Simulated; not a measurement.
# Si4Sn4Pr4, r2SCAN: a self-consistent calculation at fixed positions

Program: an electronic-structure code (development build), plane waves with its own PAW datasets. The cell is a known structure type with other elements put in, then strained and with its atoms displaced. It was generated, and needn't be a real material.

## Input

Lengths are in Å, energies in eV and positions fractional. Keys for the starting density, mixing and convergence are left out.

```yaml
crystal:
  lattice:
    - [7.549694, 0.057659, 0.036208]
    - [0.03552, 4.662931, -0.050728]
    - [0.037889, -0.086172, 7.92043]
  atoms:
    - { symbol: Si, position: [0.293531, 0.305175, 0.39919] }
    - { symbol: Si, position: [0.199622, 0.754049, 0.892217] }
    - { symbol: Si, position: [0.808063, 0.274229, 0.10959] }
    - { symbol: Si, position: [0.710608, 0.758285, 0.614452] }
    - { symbol: Sn, position: [0.183511, 0.317113, 0.076017] }
    - { symbol: Sn, position: [0.359963, 0.762688, 0.562441] }
    - { symbol: Sn, position: [0.636007, 0.228362, 0.416619] }
    - { symbol: Sn, position: [0.802883, 0.734278, 0.914793] }
    - { symbol: Pr, position: [0.01111, 0.243818, 0.685774] }
    - { symbol: Pr, position: [0.480172, 0.745768, 0.20236] }
    - { symbol: Pr, position: [0.515882, 0.226457, 0.820731] }
    - { symbol: Pr, position: [0.992929, 0.772021, 0.266036] }
kpoints:
  mp_grid: { grid: [3, 4, 3], shift: [0.5, 0.5, 0.5] }
magnetization:
  spin_polarized: false
scf:
  occupations: { method: fermi_dirac }
  lower_state_search: standard
hamiltonian:
  pseudopotentials: { kind: paw }
  xc: r2scan
basis:
  ecutwfc: 500
```

## Result

- Free energy: -54502.8938 eV per cell, -4541.9078 eV per atom (its zero depends on the PAW datasets)
- Energy extrapolated to zero smearing: -54502.2470 eV per cell
- Valence electrons: 124
- k-points at the start of the run: 18
- Spin: not polarised

Electrons near each atom are the smooth valence density's integral over a sphere (radii in Å: Si 1.40, Sn 1.40, Pr 1.40). The spheres may overlap, only waves up to 11 Å⁻¹ are summed, and the values aren't ionic charges.

| Atom | Electrons |
|---|---|
| Si 1 | 3.43 |
| Si 2 | 3.25 |
| Si 3 | 3.29 |
| Si 4 | 3.34 |
| Sn 5 | 12.51 |
| Sn 6 | 12.46 |
| Sn 7 | 12.43 |
| Sn 8 | 12.48 |
| Pr 9 | 10.40 |
| Pr 10 | 10.53 |
| Pr 11 | 10.46 |
| Pr 12 | 10.49 |

Long-wave Fourier components of the smooth valence density, as its integral over the cell times exp(-iG·r), in electrons:

| h k l | d, Å | Re | Im |
|---|---|---|---|
| 0 0 1 | 7.919 | 2.11 | -2.13 |
| 1 0 0 | 7.549 | -6.54 | -0.41 |
| 1 0 1 | 5.491 | 7.84 | 1.47 |
| 1 0 -1 | 5.437 | 15.3 | 0.67 |
| 0 1 0 | 4.662 | -1.63 | 1.20 |
| 0 1 -1 | 4.056 | -12.3 | -1.10 |
| 1 1 0 | 3.994 | -4.71 | 3.41 |
| 0 1 1 | 3.979 | 0.14 | 3.38 |
| 0 0 2 | 3.959 | 0.01 | -0.28 |
| 1 -1 0 | 3.939 | -1.17 | 4.34 |
| 2 0 0 | 3.774 | 5.58 | -1.07 |
| 1 1 -1 | 3.586 | -28.2 | 7.32 |
| 1 -1 1 | 3.561 | 20.9 | -0.10 |
| 1 1 1 | 3.547 | -17.5 | 0.78 |

This state isn't known to be the ground state.
